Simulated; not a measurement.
# CuS, r2SCAN: a self-consistent calculation at fixed positions

Program: an electronic-structure code (development build), plane waves with its own PAW datasets. The cell is a known structure type with other elements put in, then strained and with its atoms displaced. It was generated, and needn't be a real material.

## Input

Lengths are in Å, energies in eV and positions fractional. Keys for the starting density, mixing and convergence are left out.

```yaml
crystal:
  lattice:
    - [-0.019042, 2.422476, 2.455212]
    - [2.432117, -0.023901, 2.460071]
    - [2.42919, 2.424408, -0.020974]
  atoms:
    - { symbol: Cu, position: [0.992434, 0.029738, 0.974708] }
    - { symbol: S, position: [0.56573, 0.462458, 0.442014] }
kpoints:
  mp_grid: { grid: [6, 6, 6], shift: [0.5, 0.5, 0.0] }
magnetization:
  spin_polarized: true
scf:
  occupations: { method: fermi_dirac, width: 0.1051 }
hamiltonian:
  pseudopotentials: { kind: paw }
  xc: r2scan
basis:
  ecutwfc: 500
```

## Result

- Free energy: -7537.2654 eV per cell, -3768.6327 eV per atom (its zero depends on the PAW datasets)
- Energy extrapolated to zero smearing: -7537.2392 eV per cell
- Valence electrons: 25
- k-points at the start of the run: 108
- Spin: collinear, with every site's spin moment under 0.01 μB

Electrons near each atom are the smooth valence density's integral over a sphere (radii in Å: Cu 1.40, S 1.32). The spheres may overlap, only waves up to 11 Å⁻¹ are summed, and the values aren't ionic charges.

| Atom | Electrons |
|---|---|
| Cu 1 | 18.61 |
| S 2 | 5.46 |

Long-wave Fourier components of the smooth valence density, as the integral over the cell of the density times exp(-iG·r), in electrons:

| h k l | d, Å | Re | Im |
|---|---|---|---|
| 0 1 0 | 2.839 | 11.6 | -3.22 |
| 0 0 1 | 2.834 | 11.8 | 1.38 |
| 1 0 0 | 2.831 | 12.0 | 1.65 |
| 1 1 1 | 2.802 | 11.8 | -0.17 |
| 1 1 0 | 2.468 | 14.7 | -2.12 |
| 0 1 1 | 2.440 | 14.4 | 0.52 |
| 1 0 1 | 2.435 | 14.4 | 2.61 |
| 0 1 -1 | 1.743 | 9.85 | -3.48 |
| 1 0 -1 | 1.741 | 10.3 | -1.33 |
| 1 -1 0 | 1.732 | 10.0 | 2.18 |
| 1 2 1 | 1.729 | 10.2 | -1.56 |
| 2 1 1 | 1.724 | 10.3 | 0.61 |
| 1 1 2 | 1.716 | 10.0 | 1.91 |
| 1 1 -1 | 1.491 | 8.25 | -2.53 |

This state isn't known to be the ground state.
